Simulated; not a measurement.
# NSiC2Cl5, a composed functional: a self-consistent calculation at fixed positions

Program: an electronic-structure code (development build), plane waves with its own PAW datasets. The system is an isolated atom, molecule or cluster in a periodic box.

## Input

Lengths are in Å, energies in eV and positions fractional. Keys for the starting density, mixing and convergence are left out.

```yaml
crystal:
  lattice:
    - [11.100515, 0.0, 0.0]
    - [0.0, 12.031791, 0.0]
    - [0.0, 0.0, 13.634061]
  atoms:
    - { symbol: "N", position: [0.460966983, 0.466623853, 0.437629922] }
    - { symbol: Si, position: [0.552551435, 0.464739668, 0.522649732] }
    - { symbol: C, position: [0.5767375, 0.578607666, 0.60504345], spin: 0.58 }
    - { symbol: C, position: [0.3777584, 0.549536032, 0.399922584], spin: -0.58 }
    - { symbol: Cl, position: [0.656592261, 0.314393121, 0.53862589] }
    - { symbol: Cl, position: [0.672133392, 0.682069623, 0.550679185] }
    - { symbol: Cl, position: [0.651456877, 0.527898778, 0.717094405] }
    - { symbol: Cl, position: [0.437804113, 0.685606879, 0.393965385] }
    - { symbol: Cl, position: [0.327866608, 0.510911145, 0.282905595] }
kpoints:
  mp_grid: { grid: [1, 1, 1], shift: [0.0, 0.0, 0.0] }
magnetization:
  spin_polarized: true
scf:
  occupations: { method: gaussian, width: 0.0305 }
hamiltonian:
  pseudopotentials: { kind: paw }
  xc: { exchange: pbe, correlation: pbe }
basis:
  ecutwfc: 420
```

## Result

- Free energy: -6916.6508 eV per cell, -768.5168 eV per atom (its zero depends on the PAW datasets)
- Energy extrapolated to zero smearing: -6916.6508 eV per cell
- Valence electrons: 52
- k-points at the start of the run: 1
- Spin: collinear
- Total spin moment of the cell: about 0.0 μB

Electrons near each atom are the smooth valence density's integral over a sphere (radii in Å: N 1.02, Si 1.40, C 1.06, Cl 1.28). The spheres may overlap, only waves up to 11 Å⁻¹ are summed, and the values aren't ionic charges. The spin moments are the program's own, from other spheres that don't overlap.

| Atom | Electrons | Spin moment, μB |
|---|---|---|
| N 1 | 5.23 | 0.01 |
| Si 2 | 4.81 | -0.01 |
| C 3 | 3.88 | 0.28 |
| C 4 | 4.11 | -0.19 |
| Cl 5 | 6.19 | 0.00 |
| Cl 6 | 6.28 | 0.05 |
| Cl 7 | 6.24 | 0.05 |
| Cl 8 | 6.32 | -0.03 |
| Cl 9 | 6.33 | -0.04 |

Long-wave Fourier components of the smooth valence density, as its integral over the cell times exp(-iG·r), in electrons:

| h k l | d, Å | Re | Im |
|---|---|---|---|
| 0 0 1 | 13.634 | -35.4 | -1.72 |
| 0 1 0 | 12.032 | -36.6 | 8.87 |
| 1 0 0 | 11.101 | -34.1 | 7.47 |
| 0 1 1 | 9.021 | 24.5 | -3.78 |
| 0 1 -1 | 9.021 | 20.8 | -7.03 |
| 1 0 1 | 8.608 | 6.04 | -5.71 |
| 1 0 -1 | 8.608 | 42.9 | -9.86 |
| 1 1 0 | 8.159 | 25.8 | -8.35 |
| 1 -1 0 | 8.159 | 22.9 | 4.46 |
| 1 1 1 | 7.001 | -5.20 | 1.59 |
| 1 1 -1 | 7.001 | -30.7 | 11.3 |
| 1 -1 1 | 7.001 | 1.63 | 1.07 |
| 1 -1 -1 | 7.001 | -31.6 | -4.20 |
| 0 0 2 | 6.817 | 8.58 | 1.86 |

This state isn't known to be the ground state.
